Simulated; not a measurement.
# RbBr, r2SCAN: a self-consistent calculation at fixed positions

Program: an electronic-structure code (development build), plane waves with its own PAW datasets. The cell is a known structure type with other elements put in, then strained and with its atoms displaced. It was generated, and needn't be a real material.

## Input

Lengths are in Å, energies in eV and positions fractional. Keys for the starting density, mixing and convergence are left out.

```yaml
crystal:
  lattice:
    - [4.248496, 0.012657, 0.005426]
    - [0.012657, 4.233842, 0.022376]
    - [0.005426, 0.022376, 4.237606]
  atoms:
    - { symbol: Rb, position: [0.998605, 0.954819, 0.056221] }
    - { symbol: Br, position: [0.54585, 0.469658, 0.460825] }
kpoints:
  mp_grid: { grid: [4, 4, 4], shift: [0.5, 0.0, 0.5] }
magnetization:
  spin_polarized: false
scf:
  occupations: { method: fermi_dirac, width: 0.0827 }
  lower_state_search: "off"
hamiltonian:
  pseudopotentials: { kind: paw }
  xc: r2scan
basis:
  ecutwfc: 500
```

## Result

- Free energy: -6074.7003 eV per cell, -3037.3502 eV per atom (its zero depends on the PAW datasets)
- Energy extrapolated to zero smearing: -6074.7003 eV per cell
- Valence electrons: 16
- k-points at the start of the run: 32
- Spin: not polarised

Electrons near each atom are the smooth valence density's integral over a sphere (radii in Å: Rb 1.40, Br 1.40). The spheres may overlap, only waves up to 11 Å⁻¹ are summed, and the values aren't ionic charges.

| Atom | Electrons |
|---|---|
| Rb 1 | 7.45 |
| Br 2 | 6.11 |

Long-wave Fourier components of the smooth valence density, as its integral over the cell times exp(-iG·r), in electrons:

| h k l | d, Å | Re | Im |
|---|---|---|---|
| 1 0 0 | 4.248 | 1.33 | 1.39 |
| 0 0 1 | 4.237 | 0.93 | -3.16 |
| 0 1 0 | 4.234 | 0.99 | 0.74 |
| 0 1 1 | 3.011 | 6.83 | 0.95 |
| 1 1 0 | 3.008 | 6.91 | 0.92 |
| 1 0 1 | 3.004 | 6.84 | -1.53 |
| 1 0 -1 | 2.996 | 6.38 | 0.00 |
| 1 -1 0 | 2.990 | 6.55 | -2.46 |
| 0 1 -1 | 2.979 | 6.18 | 2.29 |
| 1 1 1 | 2.463 | 1.36 | -0.45 |
| 1 -1 -1 | 2.450 | 1.78 | 1.37 |
| 1 1 -1 | 2.442 | 0.86 | 2.40 |
| 1 -1 1 | 2.437 | 0.81 | -1.39 |
| 2 0 0 | 2.124 | 3.01 | -0.51 |

This state isn't known to be the ground state.
